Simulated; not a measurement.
# Bi2Gd2V2, PBE: a self-consistent calculation at fixed positions

Program: an electronic-structure code (development build), plane waves with its own PAW datasets. The cell is a known structure type with other elements put in, then strained and with its atoms displaced. It was generated, and needn't be a real material.

## Input

Lengths are in Å, energies in eV and positions fractional. Keys for the starting density, mixing and convergence are left out.

```yaml
crystal:
  lattice:
    - [4.066326, 0.017473, 0.014679]
    - [0.017473, 4.070314, 0.004455]
    - [0.031059, 0.009427, 8.618782]
  atoms:
    - { symbol: Bi, position: [0.960571, 0.991493, 0.012403] }
    - { symbol: Bi, position: [0.53829, 0.550045, 0.988863] }
    - { symbol: Gd, position: [0.983414, 0.485126, 0.295667] }
    - { symbol: Gd, position: [0.49804, 0.018055, 0.701482] }
    - { symbol: V, position: [0.986211, 0.47825, 0.615005] }
    - { symbol: V, position: [0.49959, 0.98283, 0.35709] }
kpoints:
  mp_grid: { grid: [5, 5, 2], shift: [0.0, 0.0, 0.0] }
magnetization:
  spin_polarized: false
scf:
  occupations: { method: fermi_dirac }
  lower_state_search: "off"
hamiltonian:
  pseudopotentials: { kind: paw }
  xc: pbe
basis:
  ecutwfc: 420
```

## Result

- Free energy: -49262.4000 eV per cell, -8210.4000 eV per atom (its zero depends on the PAW datasets)
- Energy extrapolated to zero smearing: -49261.5968 eV per cell
- Valence electrons: 92
- k-points at the start of the run: 26
- Spin: not polarised

Electrons near each atom are the smooth valence density's integral over a sphere (radii in Å: Bi 1.40, Gd 1.40, V 1.40). The spheres may overlap, only waves up to 11 Å⁻¹ are summed, and the values aren't ionic charges.

| Atom | Electrons |
|---|---|
| Bi 1 | 13.19 |
| Bi 2 | 13.19 |
| Gd 3 | 16.10 |
| Gd 4 | 16.02 |
| V 5 | 11.88 |
| V 6 | 11.87 |

Long-wave Fourier components of the smooth valence density, as its integral over the cell times exp(-iG·r), in electrons:

| h k l | d, Å | Re | Im |
|---|---|---|---|
| 0 0 1 | 8.619 | 0.79 | -1.67 |
| 0 0 2 | 4.309 | -2.21 | -0.71 |
| 0 1 0 | 4.070 | 0.47 | 0.73 |
| 1 0 0 | 4.066 | -0.10 | 7.04 |
| 1 0 1 | 3.688 | -0.13 | -7.51 |
| 0 1 1 | 3.683 | 3.13 | 13.0 |
| 0 1 -1 | 3.677 | -0.29 | -3.89 |
| 1 0 -1 | 3.667 | -1.80 | 14.8 |
| 1 0 2 | 2.968 | 2.78 | -3.81 |
| 0 1 2 | 2.962 | -4.68 | 6.51 |
| 0 1 -2 | 2.956 | 0.15 | 1.96 |
| 1 0 -2 | 2.947 | 2.55 | 9.74 |
| 1 1 0 | 2.889 | -22.1 | -5.40 |
| 0 0 3 | 2.873 | 42.0 | 3.40 |

This state isn't known to be the ground state.
